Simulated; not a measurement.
# Ni6P8, a composed functional +U: a self-consistent calculation at fixed positions

Program: an electronic-structure code (development build), plane waves with its own PAW datasets. The cell is a known structure type with other elements put in, at an estimated volume. It was generated, and needn't be a real material.

## Input

Lengths are in Å, energies in eV and positions fractional. Keys for the starting density, mixing and convergence are left out.

```yaml
crystal:
  lattice:
    - [0.0, 4.7968436, 4.7968436]
    - [4.7968436, 0.0, 4.7968436]
    - [4.7968436, 4.7968436, 0.0]
  atoms:
    - { symbol: Ni, position: [0.125, 0.125, 0.125] }
    - { symbol: Ni, position: [0.875, 0.875, 0.875] }
    - { symbol: Ni, position: [0.5, 0.5, 0.5] }
    - { symbol: Ni, position: [0.0, 0.5, 0.5] }
    - { symbol: Ni, position: [0.5, 0.5, 0.0] }
    - { symbol: Ni, position: [0.5, 0.0, 0.5] }
    - { symbol: P, position: [0.25468, 0.25468, 0.25468] }
    - { symbol: P, position: [0.26404, 0.74532, 0.74532] }
    - { symbol: P, position: [0.25468, 0.25468, 0.73596] }
    - { symbol: P, position: [0.74532, 0.26404, 0.74532] }
    - { symbol: P, position: [0.73596, 0.25468, 0.25468] }
    - { symbol: P, position: [0.74532, 0.74532, 0.74532] }
    - { symbol: P, position: [0.25468, 0.73596, 0.25468] }
    - { symbol: P, position: [0.74532, 0.74532, 0.26404] }
kpoints:
  mp_grid: { grid: [3, 3, 3], shift: [0.0, 0.0, 0.0] }
magnetization:
  spin_polarized: false
scf:
  occupations: { method: gaussian, width: 0.0329 }
  lower_state_search: "off"
hamiltonian:
  pseudopotentials: { kind: paw }
  xc: { exchange: r2scan, correlation: pbe }
  hubbard:
    projectors: all-electron-ortho-atomic
    sites: [{ species: Ni, l: d, u_eff: 1.44 }]
basis:
  ecutwfc: 500
```

## Result

- Free energy: -41138.6669 eV per cell, -2938.4762 eV per atom (its zero depends on the PAW datasets)
- Energy extrapolated to zero smearing: -41138.6612 eV per cell
- Valence electrons: 148
- k-points at the start of the run: 4
- Spin: not polarised

Electrons near each atom are the smooth valence density's integral over a sphere (radii in Å: Ni 1.38, P 1.39). The spheres may overlap, only waves up to 11 Å⁻¹ are summed, and the values aren't ionic charges.

| Atom | Electrons |
|---|---|
| Ni 1 | 18.22 |
| Ni 2 | 18.22 |
| Ni 3 | 17.97 |
| Ni 4 | 17.97 |
| Ni 5 | 17.97 |
| Ni 6 | 17.97 |
| P 7 | 4.55 |
| P 8 | 4.55 |
| P 9 | 4.55 |
| P 10 | 4.55 |
| P 11 | 4.55 |
| P 12 | 4.55 |
| P 13 | 4.55 |
| P 14 | 4.55 |

Eigenvalues of the Hubbard occupation matrices (for one spin):

- Ni 1 3d: 0.85 0.85 0.85 0.93 0.93
- Ni 2 3d: 0.85 0.85 0.85 0.93 0.93
- Ni 3 3d: 0.74 0.74 0.96 0.96 0.96
- Ni 4 3d: 0.74 0.74 0.96 0.96 0.96
- Ni 5 3d: 0.74 0.74 0.96 0.96 0.96
- Ni 6 3d: 0.74 0.74 0.96 0.96 0.96

Long-wave Fourier components of the smooth valence density, as its integral over the cell times exp(-iG·r), in electrons:

| h k l | d, Å | Re | Im |
|---|---|---|---|
| 0 0 1 | 5.539 | -10.9 | 0.00 |
| 0 1 0 | 5.539 | -10.9 | 0.00 |
| 1 0 0 | 5.539 | -10.9 | 0.00 |
| 1 1 1 | 5.539 | 10.9 | 0.00 |
| 1 2 1 | 3.392 | -28.8 | 0.00 |
| 2 1 1 | 3.392 | -28.8 | 0.00 |
| 0 1 -1 | 3.392 | 28.8 | 0.00 |
| 1 0 -1 | 3.392 | 28.8 | 0.00 |
| 1 1 2 | 3.392 | -28.8 | 0.00 |
| 1 -1 0 | 3.392 | 28.8 | 0.00 |
| 0 1 2 | 2.893 | -45.5 | 0.00 |
| 0 2 1 | 2.893 | -45.5 | 0.00 |
| 1 0 2 | 2.893 | -45.5 | 0.00 |
| 1 1 -1 | 2.893 | 45.5 | 0.00 |

This state isn't known to be the ground state.
